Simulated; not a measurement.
# Sc2Ce2Ge2, PBEsol: a self-consistent calculation at fixed positions

Program: an electronic-structure code (development build), plane waves with its own PAW datasets. The cell is a known structure type with other elements put in, at an estimated volume. It was generated, and needn't be a real material.

## Input

Lengths are in Å, energies in eV and positions fractional. Keys for the starting density, mixing and convergence are left out.

```yaml
crystal:
  lattice:
    - [0.0, 4.330803, 0.0]
    - [4.330803, 0.0, 0.0]
    - [2.165401, 2.165401, -7.95577]
  atoms:
    - { symbol: Sc, position: [0.5, 0.0, 0.0] }
    - { symbol: Sc, position: [0.0, 0.5, 0.0] }
    - { symbol: Ce, position: [0.326, 0.326, 0.348] }
    - { symbol: Ce, position: [0.674, 0.674, 0.652] }
    - { symbol: Ge, position: [0.124, 0.124, 0.752] }
    - { symbol: Ge, position: [0.876, 0.876, 0.248] }
kpoints:
  mp_grid: { grid: [4, 4, 3], shift: [0.5, 0.5, 0.0] }
magnetization:
  spin_polarized: false
scf:
  occupations: { method: fermi_dirac }
  lower_state_search: "off"
hamiltonian:
  pseudopotentials: { kind: paw }
  xc: pbesol
basis:
  ecutwfc: 420
```

## Result

- Free energy: -25703.1309 eV per cell, -4283.8551 eV per atom (its zero depends on the PAW datasets)
- Energy extrapolated to zero smearing: -25702.8123 eV per cell
- Valence electrons: 74
- k-points at the start of the run: 16
- Spin: not polarised

Electrons near each atom are the smooth valence density's integral over a sphere (radii in Å: Sc 1.40, Ce 1.40, Ge 1.40). The spheres may overlap, only waves up to 11 Å⁻¹ are summed, and the values aren't ionic charges.

| Atom | Electrons |
|---|---|
| Sc 1 | 9.53 |
| Sc 2 | 9.53 |
| Ce 3 | 9.30 |
| Ce 4 | 9.30 |
| Ge 5 | 13.01 |
| Ge 6 | 13.01 |

Long-wave Fourier components of the smooth valence density, as its integral over the cell times exp(-iG·r), in electrons:

| h k l | d, Å | Re | Im |
|---|---|---|---|
| 0 0 1 | 7.956 | 8.43 | 0.00 |
| 0 1 0 | 4.179 | 9.70 | 0.00 |
| 0 1 1 | 4.179 | 9.70 | 0.00 |
| 1 0 0 | 4.179 | 9.70 | 0.00 |
| 1 0 1 | 4.179 | 9.70 | 0.00 |
| 0 0 2 | 3.978 | -11.4 | 0.00 |
| 0 1 -1 | 3.355 | -3.71 | 0.00 |
| 1 0 -1 | 3.355 | -3.71 | 0.00 |
| 0 1 2 | 3.355 | -3.71 | 0.00 |
| 1 0 2 | 3.355 | -3.71 | 0.00 |
| 1 1 1 | 3.062 | 16.3 | 0.00 |
| 1 -1 0 | 3.062 | 16.3 | 0.00 |
| 1 1 0 | 2.858 | -16.5 | 0.00 |
| 1 1 2 | 2.858 | -16.5 | 0.00 |

This state isn't known to be the ground state.
